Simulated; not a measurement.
# Te4V3, r2SCAN: a self-consistent calculation at fixed positions

Program: an electronic-structure code (development build), plane waves with its own PAW datasets. The cell is strained, with displaced atoms. It was generated, and needn't be a real material.

## Input

Lengths are in Å, energies in eV and positions fractional. Keys for the starting density, mixing and convergence are left out.

```yaml
crystal:
  lattice:
    - [0.00099, 3.479232, -0.036467]
    - [6.969212, -1.737737, 0.118669]
    - [2.916581, 0.059296, -5.827538]
  atoms:
    - { symbol: Te, position: [0.060837, 0.216012, 0.538442] }
    - { symbol: Te, position: [0.919214, 0.789042, 0.444958] }
    - { symbol: V, position: [0.019684, 0.99403, 0.990638] }
    - { symbol: Te, position: [0.663652, 0.275333, 0.037411] }
    - { symbol: Te, position: [0.342006, 0.727017, 0.96592] }
    - { symbol: V, position: [0.239104, 0.488448, 0.693205] }
    - { symbol: V, position: [0.775935, 0.507701, 0.320323] }
kpoints:
  mp_grid: { grid: [5, 3, 3], shift: [0.0, 0.0, 0.5] }
magnetization:
  spin_polarized: false
scf:
  occupations: { method: fermi_dirac, width: 0.0131 }
  lower_state_search: "off"
hamiltonian:
  pseudopotentials: { kind: paw }
  xc: r2scan
basis:
  ecutwfc: 500
```

## Result

- Free energy: -36731.7450 eV per cell, -5247.3921 eV per atom (its zero depends on the PAW datasets)
- Energy extrapolated to zero smearing: -36731.7418 eV per cell
- Valence electrons: 103
- k-points at the start of the run: 23
- Spin: not polarised

Electrons near each atom are the smooth valence density's integral over a sphere (radii in Å: Te 1.40, V 1.40). The spheres may overlap, only waves up to 11 Å⁻¹ are summed, and the values aren't ionic charges.

| Atom | Electrons |
|---|---|
| Te 1 | 14.40 |
| Te 2 | 14.39 |
| V 3 | 12.30 |
| Te 4 | 14.29 |
| Te 5 | 14.34 |
| V 6 | 12.33 |
| V 7 | 12.48 |

Long-wave Fourier components of the smooth valence density, as the integral over the cell of the density times exp(-iG·r), in electrons:

| h k l | d, Å | Re | Im |
|---|---|---|---|
| 0 1 0 | 6.277 | -9.42 | 0.09 |
| 0 0 1 | 5.868 | 2.95 | -0.58 |
| 0 1 1 | 5.696 | 13.1 | 1.03 |
| 0 1 -1 | 3.580 | 6.45 | 0.88 |
| 0 2 1 | 3.464 | 2.50 | 2.27 |
| 1 -1 0 | 3.360 | 5.09 | -0.25 |
| 1 0 0 | 3.345 | 18.6 | 0.15 |
| 0 1 2 | 3.256 | 1.76 | 0.20 |
| 0 2 0 | 3.139 | -10.5 | 1.94 |
| 1 0 1 | 3.092 | 2.77 | -3.36 |
| 1 -1 -1 | 3.045 | 5.80 | -2.30 |
| 0 0 2 | 2.934 | 28.6 | 3.21 |
| 0 2 2 | 2.848 | -32.5 | 1.34 |
| 1 -1 1 | 2.801 | -36.3 | -0.92 |

This state isn't known to be the ground state.
